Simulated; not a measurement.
# I2Li2Se2, revPBE: a self-consistent calculation at fixed positions

Program: an electronic-structure code (development build), plane waves with its own PAW datasets. The cell is a known structure type with other elements put in, then strained and with its atoms displaced. It was generated, and needn't be a real material.

## Input

Lengths are in Å, energies in eV and positions fractional. Keys for the starting density, mixing and convergence are left out.

```yaml
crystal:
  lattice:
    - [4.100734, 0.045898, 0.008776]
    - [0.045898, 3.879333, 0.026948]
    - [0.020138, 0.061836, 9.329615]
  atoms:
    - { symbol: I, position: [0.244208, 0.268518, 0.646791] }
    - { symbol: I, position: [0.73157, 0.764111, 0.341002] }
    - { symbol: Li, position: [0.24691, 0.239055, 0.202761] }
    - { symbol: Li, position: [0.728317, 0.742319, 0.79898] }
    - { symbol: Se, position: [0.780243, 0.267737, 0.997302] }
    - { symbol: Se, position: [0.261686, 0.764998, 0.994206] }
kpoints:
  mp_grid: { grid: [5, 5, 2], shift: [0.0, 0.5, 0.5] }
magnetization:
  spin_polarized: false
scf:
  occupations: { method: fermi_dirac }
  lower_state_search: "off"
hamiltonian:
  pseudopotentials: { kind: paw }
  xc: revpbe
basis:
  ecutwfc: 420
```

## Result

- Free energy: -26398.8455 eV per cell, -4399.8076 eV per atom (its zero depends on the PAW datasets)
- Energy extrapolated to zero smearing: -26398.7521 eV per cell
- Valence electrons: 72
- k-points at the start of the run: 25
- Spin: not polarised

Electrons near each atom are the smooth valence density's integral over a sphere (radii in Å: I 1.40, Li 1.40, Se 1.40). The spheres may overlap, only waves up to 11 Å⁻¹ are summed, and the values aren't ionic charges.

| Atom | Electrons |
|---|---|
| I 1 | 15.05 |
| I 2 | 15.06 |
| Li 3 | 2.54 |
| Li 4 | 2.59 |
| Se 5 | 14.83 |
| Se 6 | 14.83 |

Long-wave Fourier components of the smooth valence density, as its integral over the cell times exp(-iG·r), in electrons:

| h k l | d, Å | Re | Im |
|---|---|---|---|
| 0 0 1 | 9.329 | 13.8 | 0.10 |
| 0 0 2 | 4.665 | 13.7 | 0.76 |
| 1 0 0 | 4.100 | 0.21 | -0.28 |
| 0 1 0 | 3.878 | -0.51 | 0.07 |
| 1 0 1 | 3.759 | 17.8 | 1.83 |
| 1 0 -1 | 3.748 | -14.1 | -0.58 |
| 0 1 1 | 3.598 | 15.1 | -1.43 |
| 0 1 -1 | 3.564 | -14.9 | 2.91 |
| 0 0 3 | 3.110 | 38.9 | 4.12 |
| 1 0 2 | 3.086 | -19.1 | -3.20 |
| 1 0 -2 | 3.073 | 22.8 | 0.06 |
| 0 1 2 | 3.002 | -21.6 | 0.41 |
| 0 1 -2 | 2.962 | 20.9 | -3.24 |
| 1 1 0 | 2.850 | -2.29 | -4.88 |

This state isn't known to be the ground state.
